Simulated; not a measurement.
# Fe2Nb, r2SCAN: a self-consistent calculation at fixed positions

Program: an electronic-structure code (development build), plane waves with its own PAW datasets. The cell is a crystal's, with a point defect. It was generated, and needn't be a real material.

## Input

Lengths are in Å, energies in eV and positions fractional. Keys for the starting density, mixing and convergence are left out.

```yaml
crystal:
  lattice:
    - [3.007888, -0.044237, -2.932009]
    - [-0.015898, 2.965839, 0.028339]
    - [3.03851, 0.012441, 2.962631]
  atoms:
    - { symbol: Fe, position: [0.980436, 0.016125, 0.007061] }
    - { symbol: Fe, position: [0.496139, 0.959217, 0.444837] }
    - { symbol: Nb, position: [0.532901, 0.521441, 0.991566] }
kpoints:
  mp_grid: { grid: [4, 6, 4], shift: [0.5, 0.0, 0.0] }
magnetization:
  spin_polarized: false
scf:
  occupations: { method: fermi_dirac }
  lower_state_search: "off"
hamiltonian:
  pseudopotentials: { kind: paw }
  xc: r2scan
basis:
  ecutwfc: 500
```

## Result

- Free energy: -13530.6375 eV per cell, -4510.2125 eV per atom (its zero depends on the PAW datasets)
- Energy extrapolated to zero smearing: -13530.5316 eV per cell
- Valence electrons: 45
- k-points at the start of the run: 48
- Spin: not polarised

Electrons near each atom are the smooth valence density's integral over a sphere (radii in Å: Fe 1.40, Nb 1.40). The spheres may overlap, only waves up to 11 Å⁻¹ are summed, and the values aren't ionic charges.

| Atom | Electrons |
|---|---|
| Fe 1 | 15.73 |
| Fe 2 | 15.69 |
| Nb 3 | 11.64 |

Long-wave Fourier components of the smooth valence density, as the integral over the cell of the density times exp(-iG·r), in electrons:

| h k l | d, Å | Re | Im |
|---|---|---|---|
| 0 0 1 | 4.242 | 9.88 | -4.71 |
| 1 0 0 | 4.198 | -8.92 | 3.23 |
| 1 0 1 | 3.023 | 15.3 | 6.23 |
| 0 1 0 | 2.965 | 15.7 | 2.66 |
| 1 0 -1 | 2.947 | 15.4 | -0.01 |
| 1 -1 0 | 2.447 | 5.08 | 4.19 |
| 0 1 1 | 2.438 | -3.36 | -6.65 |
| 0 1 -1 | 2.423 | -4.90 | 1.33 |
| 1 1 0 | 2.398 | 5.00 | -4.17 |
| 1 -1 1 | 2.128 | 21.7 | 2.51 |
| 0 0 2 | 2.121 | 19.8 | 5.34 |
| 1 -1 -1 | 2.111 | 19.9 | -3.00 |
| 1 1 1 | 2.106 | 19.8 | 3.82 |
| 2 0 0 | 2.099 | 21.1 | 0.96 |

This state isn't known to be the ground state. Spin polarisation was switched off, and a magnetic state may lie much lower.
